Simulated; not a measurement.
# Pd4Cd2Bi2, a composed functional: a self-consistent calculation at fixed positions

Program: an electronic-structure code (development build), plane waves with its own PAW datasets. The cell is a known structure type with other elements put in, at an estimated volume. It was generated, and needn't be a real material.

## Input

Lengths are in Å, energies in eV and positions fractional. Keys for the starting density, mixing and convergence are left out.

```yaml
crystal:
  lattice:
    - [3.522762, 4.262586, 0.0]
    - [3.522762, -4.262586, 0.0]
    - [-1.716245, 0.0, -5.201633]
  atoms:
    - { symbol: Pd, position: [0.961, 0.961, 0.462] }
    - { symbol: Pd, position: [0.551, 0.551, 0.472] }
    - { symbol: Pd, position: [0.173, 0.661, 0.124] }
    - { symbol: Pd, position: [0.661, 0.173, 0.124] }
    - { symbol: Cd, position: [0.12, 0.12, 0.0] }
    - { symbol: Cd, position: [0.641, 0.641, 0.022] }
    - { symbol: Bi, position: [0.505, 0.057, 0.58] }
    - { symbol: Bi, position: [0.057, 0.505, 0.58] }
kpoints:
  mp_grid: { grid: [4, 4, 4], shift: [0.5, 0.5, 0.5] }
magnetization:
  spin_polarized: false
scf:
  occupations: { method: fermi_dirac }
  lower_state_search: "off"
hamiltonian:
  pseudopotentials: { kind: paw }
  xc: { exchange: { rpw86: 0.52, pbe: 0.48 }, correlation: lyp }
basis:
  ecutwfc: 420
```

## Result

- Free energy: -69375.9813 eV per cell, -8671.9977 eV per atom (its zero depends on the PAW datasets)
- Energy extrapolated to zero smearing: -69375.9147 eV per cell
- Valence electrons: 142
- k-points at the start of the run: 20
- Spin: not polarised

Electrons near each atom are the smooth valence density's integral over a sphere (radii in Å: Pd 1.40, Cd 1.40, Bi 1.40). The spheres may overlap, only waves up to 11 Å⁻¹ are summed, and the values aren't ionic charges.

| Atom | Electrons |
|---|---|
| Pd 1 | 17.41 |
| Pd 2 | 17.41 |
| Pd 3 | 17.34 |
| Pd 4 | 17.34 |
| Cd 5 | 18.78 |
| Cd 6 | 18.85 |
| Bi 7 | 12.91 |
| Bi 8 | 12.91 |

Long-wave Fourier components of the smooth valence density, as its integral over the cell times exp(-iG·r), in electrons:

| h k l | d, Å | Re | Im |
|---|---|---|---|
| 1 0 0 | 5.263 | 0.23 | 5.84 |
| 0 1 0 | 5.263 | 0.23 | 5.84 |
| 0 0 1 | 5.202 | 5.52 | -19.1 |
| 1 -1 0 | 4.263 | 12.4 | 0.00 |
| 0 1 -1 | 4.262 | -3.13 | -4.79 |
| 1 0 -1 | 4.262 | -3.13 | -4.79 |
| 1 1 0 | 3.345 | 15.8 | -1.55 |
| 1 1 -1 | 3.328 | -9.70 | 3.81 |
| 1 0 1 | 3.314 | 5.20 | -2.80 |
| 0 1 1 | 3.314 | 5.20 | -2.80 |
| 1 -1 1 | 3.297 | 0.47 | 2.52 |
| 1 -1 -1 | 3.297 | 0.47 | -2.52 |
| 2 0 0 | 2.632 | 17.2 | -48.2 |
| 0 2 0 | 2.632 | 17.2 | -48.2 |

This state isn't known to be the ground state.
